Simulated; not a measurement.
# Ru2Zn6, PBEsol with spin-orbit coupling: a self-consistent calculation at fixed positions

Program: an electronic-structure code (development build), plane waves with its own PAW datasets. The cell is strained, with displaced atoms. It was generated, and needn't be a real material.

## Input

Lengths are in Å, energies in eV and positions fractional. Keys for the starting density, mixing and convergence are left out.

```yaml
crystal:
  lattice:
    - [0.000702, 3.83156, -0.001487]
    - [3.831995, 0.000702, 0.001971]
    - [1.912281, 1.9192, -7.890313]
  atoms:
    - { symbol: Ru, position: [0.128466, 0.078557, 0.792131], spin: 2, spin_axis: [0.22922, 0.23005, -0.9458] }
    - { symbol: Ru, position: [0.858155, 0.910534, 0.242821], spin: 2, spin_axis: [0.22922, 0.23005, -0.9458] }
    - { symbol: Zn, position: [0.502894, 0.939005, 0.008576] }
    - { symbol: Zn, position: [0.013974, 0.469253, 0.990185] }
    - { symbol: Zn, position: [0.689948, 0.316267, 0.503858] }
    - { symbol: Zn, position: [0.214108, 0.747943, 0.514629] }
    - { symbol: Zn, position: [0.61908, 0.643773, 0.723899] }
    - { symbol: Zn, position: [0.347668, 0.38651, 0.259435] }
kpoints:
  mp_grid: { grid: [5, 5, 3], shift: [0.0, 0.0, 0.5] }
magnetization:
  noncollinear: true
  spin_orbit: true
scf:
  occupations: { method: fermi_dirac }
hamiltonian:
  pseudopotentials: { kind: paw_fr }
  xc: pbesol
basis:
  ecutwfc: 420
```

## Result

- Free energy: -31322.0035 eV per cell, -3915.2504 eV per atom (its zero depends on the PAW datasets)
- Energy extrapolated to zero smearing: -31321.9392 eV per cell
- Valence electrons: 104
- k-points at the start of the run: 75
- Spin: spinor wavefunctions
- Total spin moment of the cell: about (0.0, 0.0, 0.0) μB

Electrons near each atom are the smooth valence density's integral over a sphere (radii in Å: Ru 1.40, Zn 1.40). The spheres may overlap, only waves up to 11 Å⁻¹ are summed, and the values aren't ionic charges. The spin moments are the program's own, under a smooth weight round each atom that overlaps its neighbours', so an atom can show some of a neighbour's spin and they needn't add up to the total.

| Atom | Electrons | Spin moment (x, y, z), μB |
|---|---|---|
| Ru 1 | 15.15 | 0.00, 0.00, 0.00 |
| Ru 2 | 15.04 | 0.00, 0.00, -0.01 |
| Zn 3 | 11.57 | 0.00, 0.00, 0.00 |
| Zn 4 | 11.60 | 0.00, 0.00, 0.00 |
| Zn 5 | 11.41 | 0.00, 0.00, 0.00 |
| Zn 6 | 11.41 | 0.00, 0.00, 0.00 |
| Zn 7 | 11.50 | 0.00, 0.00, 0.00 |
| Zn 8 | 11.40 | 0.00, 0.00, 0.00 |

Long-wave Fourier components of the smooth valence density, as the integral over the cell of the density times exp(-iG·r), in electrons:

| h k l | d, Å | Re | Im |
|---|---|---|---|
| 0 0 1 | 7.891 | 2.04 | 0.77 |
| 0 0 2 | 3.945 | -2.60 | 0.91 |
| 0 1 0 | 3.725 | 2.51 | 4.42 |
| 1 0 1 | 3.724 | 8.85 | -2.38 |
| 0 1 1 | 3.723 | 5.48 | -0.77 |
| 1 0 0 | 3.723 | 1.46 | -1.74 |
| 0 1 -1 | 3.099 | 9.84 | -1.17 |
| 1 0 2 | 3.098 | 3.43 | 5.25 |
| 1 0 -1 | 3.096 | 2.08 | -2.53 |
| 0 1 2 | 3.096 | -1.07 | 3.07 |
| 1 1 1 | 2.710 | 2.03 | -4.02 |
| 1 -1 0 | 2.709 | 3.76 | 1.22 |
| 0 0 3 | 2.630 | -2.03 | 6.16 |
| 1 -1 1 | 2.563 | 5.19 | 10.3 |

This state isn't known to be the ground state.
